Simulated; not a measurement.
# O8As2Ni2, a composed functional: a self-consistent calculation at fixed positions

Program: an electronic-structure code (development build), plane waves with its own PAW datasets. The cell is a slab in vacuum. It was generated, and needn't be a real material.

## Input

Lengths are in Å, energies in eV and positions fractional. Keys for the starting density, mixing and convergence are left out.

```yaml
crystal:
  lattice:
    - [9.615571, 0.0, 0.0]
    - [0.119772, 4.735439, 0.0]
    - [0.0, 0.0, 18.76531208]
  atoms:
    - { symbol: O, position: [0.229126, 0.211555, 0.45503242] }
    - { symbol: O, position: [0.987758, 0.760996, 0.45857525] }
    - { symbol: As, position: [0.362922, 0.479785, 0.45589368] }
    - { symbol: As, position: [0.85608, 0.518762, 0.45833901] }
    - { symbol: O, position: [0.265983, 0.708127, 0.5325685] }
    - { symbol: O, position: [0.956975, 0.276288, 0.53194847] }
    - { symbol: O, position: [0.462698, 0.259027, 0.54348795] }
    - { symbol: O, position: [0.762783, 0.718264, 0.54377144] }
    - { symbol: O, position: [0.536376, 0.752841, 0.45788642] }
    - { symbol: O, position: [0.70337, 0.229688, 0.45296342] }
    - { symbol: Ni, position: [0.618557, 0.001681, 0.54703658] }
    - { symbol: Ni, position: [0.121176, 0.002749, 0.52973358] }
kpoints:
  mp_grid: { grid: [2, 4, 1], shift: [0.5, 0.0, 0.0] }
magnetization:
  spin_polarized: false
scf:
  occupations: { method: gaussian, width: 0.0122 }
  lower_state_search: "off"
hamiltonian:
  pseudopotentials: { kind: paw }
  xc: { exchange: rpbe, correlation: lyp }
efield:
  axis: 3
  dipole_correction: true
  amplitude: -0.173
basis:
  ecutwfc: 420
```

## Result

- Free energy: -25955.8191 eV per cell, -2162.9849 eV per atom (its zero depends on the PAW datasets)
- Energy extrapolated to zero smearing: -25955.8170 eV per cell
- Valence electrons: 114
- k-points at the start of the run: 4
- Spin: not polarised

Electrons near each atom are the smooth valence density's integral over a sphere (radii in Å: O 0.95, As 1.40, Ni 1.38). The spheres may overlap, only waves up to 11 Å⁻¹ are summed, and the values aren't ionic charges.

| Atom | Electrons |
|---|---|
| O 1 | 5.54 |
| O 2 | 5.58 |
| As 3 | 14.07 |
| As 4 | 14.46 |
| O 5 | 5.46 |
| O 6 | 5.43 |
| O 7 | 5.41 |
| O 8 | 5.45 |
| O 9 | 5.32 |
| O 10 | 5.35 |
| Ni 11 | 17.36 |
| Ni 12 | 17.29 |

Long-wave Fourier components of the smooth valence density, as its integral over the cell times exp(-iG·r), in electrons:

| h k l | d, Å | Re | Im |
|---|---|---|---|
| 0 0 1 | 18.765 | -109 | -0.19 |
| 1 0 0 | 9.613 | -1.61 | 1.95 |
| 0 0 2 | 9.383 | 95.3 | 0.05 |
| 1 0 1 | 8.555 | -0.03 | -2.75 |
| 1 0 -1 | 8.555 | 2.18 | -0.28 |
| 1 0 2 | 6.714 | 2.32 | 2.50 |
| 1 0 -2 | 6.714 | -1.50 | -1.89 |
| 0 0 3 | 6.255 | -74.8 | 0.62 |
| 1 0 3 | 5.243 | -4.74 | -1.21 |
| 1 0 -3 | 5.243 | -0.32 | 4.12 |
| 2 0 0 | 4.806 | -3.39 | -6.04 |
| 0 1 0 | 4.735 | 5.85 | -0.57 |
| 0 0 4 | 4.691 | 50.6 | -1.83 |
| 2 0 1 | 4.656 | 13.3 | 7.49 |

This state isn't known to be the ground state.
